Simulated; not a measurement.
# Cu4CdBr, a composed functional: a self-consistent calculation at fixed positions

Program: an electronic-structure code (development build), plane waves with its own PAW datasets. The cell is disordered. It was generated, and needn't be a real material.

## Input

Lengths are in Å, energies in eV and positions fractional. Keys for the starting density, mixing and convergence are left out.

```yaml
crystal:
  lattice:
    - [5.424158, 1.439706, 0.63496]
    - [-0.832885, 4.21021, -0.257947]
    - [0.13172, 0.049308, 4.619021]
  atoms:
    - { symbol: Cu, position: [0.071789, 0.712187, 0.124283] }
    - { symbol: Cu, position: [0.019779, 0.150231, 0.561982] }
    - { symbol: Cu, position: [0.45407, 0.202254, 0.657927] }
    - { symbol: Cu, position: [0.51382, 0.829592, 0.165137] }
    - { symbol: Cd, position: [0.741607, 0.674036, 0.617398] }
    - { symbol: Br, position: [0.76981, 0.298029, 0.106741] }
kpoints:
  mp_grid: { grid: [3, 4, 4], shift: [0.0, 0.5, 0.5] }
magnetization:
  spin_polarized: false
scf:
  occupations: { method: fermi_dirac, width: 0.0832 }
  lower_state_search: "off"
hamiltonian:
  pseudopotentials: { kind: paw }
  xc: { exchange: r2scan, correlation: pbe }
basis:
  ecutwfc: 500
```

## Result

- Free energy: -37578.2971 eV per cell, -6263.0495 eV per atom (its zero depends on the PAW datasets)
- Energy extrapolated to zero smearing: -37578.2691 eV per cell
- Valence electrons: 103
- k-points at the start of the run: 24
- Spin: not polarised

Electrons near each atom are the smooth valence density's integral over a sphere (radii in Å: Cu 1.40, Cd 1.40, Br 1.40). The spheres may overlap, only waves up to 11 Å⁻¹ are summed, and the values aren't ionic charges.

| Atom | Electrons |
|---|---|
| Cu 1 | 18.25 |
| Cu 2 | 18.31 |
| Cu 3 | 18.26 |
| Cu 4 | 18.35 |
| Cd 5 | 18.94 |
| Br 6 | 6.26 |

Long-wave Fourier components of the smooth valence density, as its integral over the cell times exp(-iG·r), in electrons:

| h k l | d, Å | Re | Im |
|---|---|---|---|
| 1 0 0 | 5.578 | -1.38 | 9.48 |
| 0 0 1 | 4.565 | -12.9 | 2.38 |
| 0 1 0 | 4.284 | 9.91 | 11.6 |
| 1 0 1 | 3.816 | -10.3 | -12.3 |
| 1 1 0 | 3.510 | -15.9 | -7.40 |
| 1 0 -1 | 3.304 | 3.66 | -4.05 |
| 1 -1 0 | 3.295 | 4.15 | -8.33 |
| 0 1 -1 | 3.228 | -33.4 | 24.9 |
| 0 1 1 | 3.029 | 22.2 | 23.8 |
| 1 -1 1 | 2.862 | -14.3 | 25.0 |
| 1 1 1 | 2.837 | 4.39 | 4.53 |
| 2 0 0 | 2.789 | 33.0 | -9.99 |
| 1 1 -1 | 2.731 | 7.67 | 20.5 |
| 2 0 1 | 2.552 | -11.5 | -18.0 |

This state isn't known to be the ground state.
